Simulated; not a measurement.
# Se4VNi2, LDA: a self-consistent calculation at fixed positions

Program: an electronic-structure code (development build), plane waves with its own PAW datasets. The cell is a known structure type with other elements put in, at an estimated volume. It was generated, and needn't be a real material.

## Input

Lengths are in Å, energies in eV and positions fractional. Keys for the starting density, mixing and convergence are left out.

```yaml
crystal:
  lattice:
    - [0.0, 3.352942, 0.0]
    - [6.163985, 0.0, 0.0]
    - [-2.775057, 1.676471, -6.038073]
  atoms:
    - { symbol: Se, position: [0.3675, 0.9726, 0.265] }
    - { symbol: Se, position: [0.6325, 0.0274, 0.735] }
    - { symbol: V, position: [0.0, 0.0, 0.0], spin: 2, spin_axis: [-0.8172, -0.57307, 0.06146] }
    - { symbol: Se, position: [0.8938, 0.4493, 0.2124] }
    - { symbol: Se, position: [0.1062, 0.5507, 0.7876] }
    - { symbol: Ni, position: [0.2561, 0.6904, 0.4878], spin: 2, spin_axis: [0.22149, 0.95935, -0.17488] }
    - { symbol: Ni, position: [0.7439, 0.3096, 0.5122], spin: 2, spin_axis: [-0.74222, 0.11291, -0.66058] }
kpoints:
  mp_grid: { grid: [6, 3, 3], shift: [0.5, 0.5, 0.0] }
magnetization:
  noncollinear: true
  spin_orbit: false
scf:
  occupations: { method: fermi_dirac }
hamiltonian:
  pseudopotentials: { kind: paw }
  xc: lda
basis:
  ecutwfc: 420
```

## Result

- Free energy: -35942.5783 eV per cell, -5134.6540 eV per atom (its zero depends on the PAW datasets)
- Energy extrapolated to zero smearing: -35942.4870 eV per cell
- Valence electrons: 113
- k-points at the start of the run: 54
- Spin: spinor wavefunctions, with every site's spin moment under 0.01 μB

Electrons near each atom are the smooth valence density's integral over a sphere (radii in Å: Se 1.40, V 1.40, Ni 1.38). The spheres may overlap, only waves up to 11 Å⁻¹ are summed, and the values aren't ionic charges.

| Atom | Electrons |
|---|---|
| Se 1 | 15.06 |
| Se 2 | 15.06 |
| V 3 | 12.36 |
| Se 4 | 15.01 |
| Se 5 | 15.01 |
| Ni 6 | 17.55 |
| Ni 7 | 17.55 |

Long-wave Fourier components of the smooth valence density, as its integral over the cell times exp(-iG·r), in electrons:

| h k l | d, Å | Re | Im |
|---|---|---|---|
| 0 0 1 | 6.038 | -17.7 | 0.00 |
| 0 1 0 | 5.601 | 0.15 | 0.00 |
| 0 1 -1 | 5.375 | 15.6 | 0.00 |
| 0 1 1 | 3.450 | 11.2 | 0.00 |
| 0 1 -2 | 3.293 | 3.81 | 0.00 |
| 1 0 0 | 3.231 | 10.2 | 0.00 |
| 1 0 1 | 3.231 | 10.2 | 0.00 |
| 0 2 -1 | 3.078 | 11.9 | 0.00 |
| 0 0 2 | 3.019 | -5.52 | 0.00 |
| 1 1 0 | 2.945 | 10.3 | 0.00 |
| 1 -1 1 | 2.945 | 10.3 | 0.00 |
| 0 2 0 | 2.800 | 24.8 | 0.00 |
| 0 2 -2 | 2.688 | -50.8 | 0.00 |
| 1 1 1 | 2.672 | -50.4 | 0.00 |

This state isn't known to be the ground state.
